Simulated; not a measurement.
# Fe4As4Pb4, PBEsol: a self-consistent calculation at fixed positions

Program: an electronic-structure code (development build), plane waves with its own PAW datasets. The cell is a known structure type with other elements put in, at an estimated volume. It was generated, and needn't be a real material.

## Input

Lengths are in Å, energies in eV and positions fractional. Keys for the starting density, mixing and convergence are left out.

```yaml
crystal:
  lattice:
    - [6.202514, 0.0, 0.0]
    - [0.0, 6.109785, 0.0]
    - [2.336545, 0.0, 5.745588]
  atoms:
    - { symbol: Fe, position: [0.7, 0.015, 0.3] }
    - { symbol: Fe, position: [0.3, 0.515, 0.2] }
    - { symbol: Fe, position: [0.3, 0.985, 0.7] }
    - { symbol: Fe, position: [0.7, 0.485, 0.8] }
    - { symbol: As, position: [0.149, 0.131, 0.132] }
    - { symbol: As, position: [0.851, 0.631, 0.368] }
    - { symbol: As, position: [0.851, 0.869, 0.868] }
    - { symbol: As, position: [0.149, 0.369, 0.632] }
    - { symbol: Pb, position: [0.644, 0.145, 0.667] }
    - { symbol: Pb, position: [0.356, 0.645, 0.833] }
    - { symbol: Pb, position: [0.356, 0.855, 0.333] }
    - { symbol: Pb, position: [0.644, 0.355, 0.167] }
kpoints:
  mp_grid: { grid: [3, 3, 3], shift: [0.5, 0.5, 0.5] }
magnetization:
  spin_polarized: false
scf:
  occupations: { method: fermi_dirac }
  lower_state_search: "off"
hamiltonian:
  pseudopotentials: { kind: paw }
  xc: pbesol
basis:
  ecutwfc: 420
```

## Result

- Free energy: -84056.7244 eV per cell, -7004.7270 eV per atom (its zero depends on the PAW datasets)
- Energy extrapolated to zero smearing: -84056.4642 eV per cell
- Valence electrons: 180
- k-points at the start of the run: 10
- Spin: not polarised

Electrons near each atom are the smooth valence density's integral over a sphere (radii in Å: Fe 1.40, As 1.40, Pb 1.40). The spheres may overlap, only waves up to 11 Å⁻¹ are summed, and the values aren't ionic charges.

| Atom | Electrons |
|---|---|
| Fe 1 | 16.39 |
| Fe 2 | 16.39 |
| Fe 3 | 16.39 |
| Fe 4 | 16.39 |
| As 5 | 13.91 |
| As 6 | 13.91 |
| As 7 | 13.91 |
| As 8 | 13.91 |
| Pb 9 | 12.56 |
| Pb 10 | 12.56 |
| Pb 11 | 12.56 |
| Pb 12 | 12.56 |

Long-wave Fourier components of the smooth valence density, as its integral over the cell times exp(-iG·r), in electrons:

| h k l | d, Å | Re | Im |
|---|---|---|---|
| 1 0 0 | 5.746 | -15.0 | 0.00 |
| 0 1 1 | 4.186 | -6.58 | 0.00 |
| 0 1 -1 | 4.186 | -6.58 | 0.00 |
| 1 1 0 | 4.186 | 1.09 | 0.00 |
| 1 -1 0 | 4.186 | -1.09 | 0.00 |
| 1 1 1 | 3.936 | 37.4 | 0.00 |
| 1 -1 1 | 3.936 | 37.4 | 0.00 |
| 1 0 2 | 3.074 | -18.9 | 0.00 |
| 0 2 0 | 3.055 | 35.0 | 0.00 |
| 1 1 -1 | 3.012 | 8.22 | 0.00 |
| 1 -1 -1 | 3.012 | 8.22 | 0.00 |
| 0 0 2 | 2.873 | -54.1 | 0.00 |
| 2 0 0 | 2.873 | -54.5 | 0.00 |
| 1 1 2 | 2.746 | -15.4 | 0.00 |

This state isn't known to be the ground state.
